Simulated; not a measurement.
# Na2Co2F6, PBE +U: a self-consistent calculation at fixed positions

Program: an electronic-structure code (development build), plane waves with its own PAW datasets. The cell is a known structure type with other elements put in, at an estimated volume. It was generated, and needn't be a real material.

## Input

Lengths are in Å, energies in eV and positions fractional. Keys for the starting density, mixing and convergence are left out.

```yaml
crystal:
  lattice:
    - [3.17606625, 0.0, 0.0]
    - [1.58803312, -5.16669813, 0.0]
    - [0.0, 0.0, -7.54985555]
  symmetry: { detect: false, time_reversal: true }
  atoms:
    - { symbol: Na, position: [0.7457, 0.5086, 0.75] }
    - { symbol: Na, position: [0.2543, 0.4914, 0.25] }
    - { symbol: Co, position: [0.0, 0.0, 0.0], spin: 3.0 }
    - { symbol: Co, position: [0.0, 0.0, 0.5], spin: 3.0 }
    - { symbol: F, position: [0.0842, 0.8316, 0.75] }
    - { symbol: F, position: [0.9158, 0.1684, 0.25] }
    - { symbol: F, position: [0.6278, 0.7444, 0.0563] }
    - { symbol: F, position: [0.3722, 0.2556, 0.5563] }
    - { symbol: F, position: [0.3722, 0.2556, 0.9437] }
    - { symbol: F, position: [0.6278, 0.7444, 0.4437] }
kpoints:
  mp_grid: { grid: [6, 4, 3], shift: [0.0, 0.5, 0.5] }
magnetization:
  spin_polarized: true
scf:
  occupations: { method: fermi_dirac }
  lower_state_search: standard
hamiltonian:
  pseudopotentials: { kind: paw }
  xc: pbe
  hubbard:
    projectors: atomic
    sites: [{ species: Co, l: d, u_eff: 1.07 }]
    double_counting: amf
basis:
  ecutwfc: 420
```

## Result

- Free energy: -18080.8252 eV per cell, -1808.0825 eV per atom (its zero depends on the PAW datasets)
- Energy extrapolated to zero smearing: -18080.8246 eV per cell
- Valence electrons: 94
- k-points at the start of the run: 36
- Spin: collinear
- Total spin moment of the cell: about 0.0 μB

Electrons near each atom are the smooth valence density's integral over a sphere (radii in Å: Na 1.40, Co 1.39, F 0.96). The spheres may overlap, only waves up to 11 Å⁻¹ are summed, and the values aren't ionic charges. The spin moments are the program's own, from other spheres that don't overlap.

| Atom | Electrons | Spin moment, μB |
|---|---|---|
| Na 1 | 8.27 | 0.00 |
| Na 2 | 8.27 | 0.00 |
| Co 3 | 16.20 | -2.58 |
| Co 4 | 16.20 | 2.58 |
| F 5 | 6.73 | 0.00 |
| F 6 | 6.73 | 0.00 |
| F 7 | 6.70 | -0.07 |
| F 8 | 6.70 | 0.07 |
| F 9 | 6.70 | -0.07 |
| F 10 | 6.70 | 0.07 |

Long-wave Fourier components of the smooth valence density, as its integral over the cell times exp(-iG·r), in electrons:

| h k l | d, Å | Re | Im |
|---|---|---|---|
| 0 1 0 | 5.167 | 19.6 | 0.00 |
| 0 1 1 | 4.264 | -3.08 | 0.00 |
| 0 1 -1 | 4.264 | 3.08 | 0.00 |
| 0 0 2 | 3.775 | 19.1 | 0.00 |
| 0 1 2 | 3.048 | 32.3 | 0.00 |
| 0 1 -2 | 3.048 | 32.3 | 0.00 |
| 1 0 0 | 3.036 | 18.6 | 0.00 |
| 1 1 0 | 3.036 | 18.6 | 0.00 |
| 1 0 1 | 2.817 | -2.32 | 0.00 |
| 1 0 -1 | 2.817 | 2.32 | 0.00 |
| 1 1 1 | 2.817 | 2.32 | 0.00 |
| 1 1 -1 | 2.817 | -2.32 | 0.00 |
| 0 2 0 | 2.583 | 10.2 | 0.00 |
| 0 2 1 | 2.444 | -7.38 | 0.00 |

This state isn't known to be the ground state.
